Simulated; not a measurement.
# H8Ca4, a composed functional: a self-consistent calculation at fixed positions

Program: an electronic-structure code (development build), plane waves with its own PAW datasets. The cell matches entry 1527087 of the Crystallography Open Database, at 1.035 times its volume per atom.

## Input

Lengths are in Å, energies in eV and positions fractional. Keys for the starting density, mixing and convergence are left out.

```yaml
crystal:
  lattice:
    - [5.993987, 0.0, 0.0]
    - [0.0, 3.622695, 0.0]
    - [0.0, 0.0, 6.854895]
  atoms:
    - { symbol: H, position: [0.3573, 0.25, 0.4269] }
    - { symbol: H, position: [0.1427, 0.75, 0.9269] }
    - { symbol: H, position: [0.8573, 0.25, 0.0731] }
    - { symbol: H, position: [0.6427, 0.75, 0.5731] }
    - { symbol: Ca, position: [0.2378, 0.25, 0.1071] }
    - { symbol: Ca, position: [0.2622, 0.75, 0.6071] }
    - { symbol: Ca, position: [0.7378, 0.25, 0.3929] }
    - { symbol: Ca, position: [0.7622, 0.75, 0.8929] }
    - { symbol: H, position: [0.9737, 0.25, 0.6766] }
    - { symbol: H, position: [0.5263, 0.75, 0.1766] }
    - { symbol: H, position: [0.4737, 0.25, 0.8234] }
    - { symbol: H, position: [0.0263, 0.75, 0.3234] }
kpoints:
  mp_grid: { grid: [3, 5, 3], shift: [0.0, 0.0, 0.5] }
magnetization:
  spin_polarized: false
scf:
  occupations: { method: fermi_dirac, width: 0.0203 }
  lower_state_search: "off"
hamiltonian:
  pseudopotentials: { kind: paw }
  xc: { exchange: { slater: 0.19, rpw86: 0.81 }, correlation: pbe }
basis:
  ecutwfc: 420
```

## Result

- Free energy: -7413.2047 eV per cell, -617.7671 eV per atom (its zero depends on the PAW datasets)
- Energy extrapolated to zero smearing: -7413.2047 eV per cell
- Valence electrons: 48
- k-points at the start of the run: 12
- Spin: not polarised

Electrons near each atom are the smooth valence density's integral over a sphere (radii in Å: H 0.66, Ca 1.40). The spheres may overlap, only waves up to 11 Å⁻¹ are summed, and the values aren't ionic charges.

| Atom | Electrons |
|---|---|
| H 1 | 0.68 |
| H 2 | 0.68 |
| H 3 | 0.68 |
| H 4 | 0.68 |
| Ca 5 | 8.44 |
| Ca 6 | 8.44 |
| Ca 7 | 8.44 |
| Ca 8 | 8.44 |
| H 9 | 0.63 |
| H 10 | 0.63 |
| H 11 | 0.63 |
| H 12 | 0.63 |

Long-wave Fourier components of the smooth valence density, as its integral over the cell times exp(-iG·r), in electrons:

| h k l | d, Å | Re | Im |
|---|---|---|---|
| 1 0 1 | 4.512 | 2.28 | 0.00 |
| 1 0 -1 | 4.512 | 2.28 | 0.00 |
| 0 0 2 | 3.427 | 5.72 | 0.00 |
| 0 1 1 | 3.203 | -13.3 | 0.00 |
| 0 1 -1 | 3.203 | 13.3 | 0.00 |
| 2 0 0 | 2.997 | -20.0 | 0.00 |
| 1 0 2 | 2.975 | -19.3 | 0.00 |
| 1 0 -2 | 2.975 | 19.3 | 0.00 |
| 1 1 1 | 2.825 | -14.7 | 0.00 |
| 1 1 -1 | 2.825 | -14.7 | 0.00 |
| 1 -1 1 | 2.825 | 14.7 | 0.00 |
| 1 -1 -1 | 2.825 | 14.7 | 0.00 |
| 2 0 1 | 2.746 | -1.49 | 0.00 |
| 2 0 -1 | 2.746 | 1.49 | 0.00 |

This state isn't known to be the ground state.
